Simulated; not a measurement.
# Zr2Pd6Si6, a composed functional: a self-consistent calculation at fixed positions

Program: an electronic-structure code (development build), plane waves with its own PAW datasets. The cell is strained, with displaced atoms. It was generated, and needn't be a real material.

## Input

Lengths are in Å, energies in eV and positions fractional. Keys for the starting density, mixing and convergence are left out.

```yaml
crystal:
  lattice:
    - [4.150455, 0.017753, 0.026522]
    - [2.039023, -7.888888, -0.062776]
    - [-0.048965, -0.068835, -6.83442]
  atoms:
    - { symbol: Zr, position: [0.995455, 0.968699, 0.764504] }
    - { symbol: Zr, position: [0.971731, 0.035129, 0.229498] }
    - { symbol: Pd, position: [0.159867, 0.656796, 0.440854] }
    - { symbol: Pd, position: [0.820637, 0.337971, 0.956374] }
    - { symbol: Pd, position: [0.796233, 0.354463, 0.55305] }
    - { symbol: Pd, position: [0.175758, 0.636426, 0.051644] }
    - { symbol: Pd, position: [0.689641, 0.659129, 0.762353] }
    - { symbol: Pd, position: [0.349968, 0.340356, 0.251521] }
    - { symbol: Si, position: [0.465933, 0.135658, 0.987576] }
    - { symbol: Si, position: [0.543087, 0.852731, 0.472464] }
    - { symbol: Si, position: [0.569204, 0.864599, 0.027193] }
    - { symbol: Si, position: [0.434354, 0.153122, 0.529165] }
    - { symbol: Si, position: [0.269661, 0.480489, 0.745116] }
    - { symbol: Si, position: [0.764926, 0.506988, 0.253178] }
kpoints:
  mp_grid: { grid: [5, 3, 3], shift: [0.0, 0.5, 0.0] }
magnetization:
  spin_polarized: false
scf:
  occupations: { method: fermi_dirac }
  lower_state_search: "off"
hamiltonian:
  pseudopotentials: { kind: paw }
  xc: { exchange: { slater: 0.11, pbe: 0.89 }, correlation: pbe }
basis:
  ecutwfc: 420
```

## Result

- Free energy: -53849.0563 eV per cell, -3846.3612 eV per atom (its zero depends on the PAW datasets)
- Energy extrapolated to zero smearing: -53848.9909 eV per cell
- Valence electrons: 156
- k-points at the start of the run: 23
- Spin: not polarised

Electrons near each atom are the smooth valence density's integral over a sphere (radii in Å: Zr 1.40, Pd 1.40, Si 1.40). The spheres may overlap, only waves up to 11 Å⁻¹ are summed, and the values aren't ionic charges.

| Atom | Electrons |
|---|---|
| Zr 1 | 9.95 |
| Zr 2 | 10.02 |
| Pd 3 | 17.41 |
| Pd 4 | 17.45 |
| Pd 5 | 17.48 |
| Pd 6 | 17.42 |
| Pd 7 | 17.51 |
| Pd 8 | 17.64 |
| Si 9 | 3.79 |
| Si 10 | 3.41 |
| Si 11 | 3.65 |
| Si 12 | 3.48 |
| Si 13 | 3.47 |
| Si 14 | 3.60 |

Long-wave Fourier components of the smooth valence density, as its integral over the cell times exp(-iG·r), in electrons:

| h k l | d, Å | Re | Im |
|---|---|---|---|
| 0 1 0 | 7.896 | -34.9 | -1.51 |
| 0 0 1 | 6.833 | 3.85 | -1.65 |
| 0 1 1 | 5.218 | -10.7 | 0.01 |
| 0 1 -1 | 5.118 | 13.5 | -1.90 |
| 1 0 0 | 4.022 | 18.4 | 5.22 |
| 1 1 0 | 4.005 | 22.0 | 5.93 |
| 0 2 0 | 3.948 | -12.5 | -0.79 |
| 1 0 -1 | 3.494 | 35.1 | -0.55 |
| 1 1 -1 | 3.467 | -31.4 | 1.11 |
| 0 2 1 | 3.448 | 4.72 | -2.98 |
| 1 1 1 | 3.443 | 31.7 | -2.29 |
| 1 0 1 | 3.439 | -30.8 | 1.57 |
| 0 0 2 | 3.417 | 4.77 | 1.06 |
| 0 2 -1 | 3.390 | -0.77 | -2.87 |

This state isn't known to be the ground state.
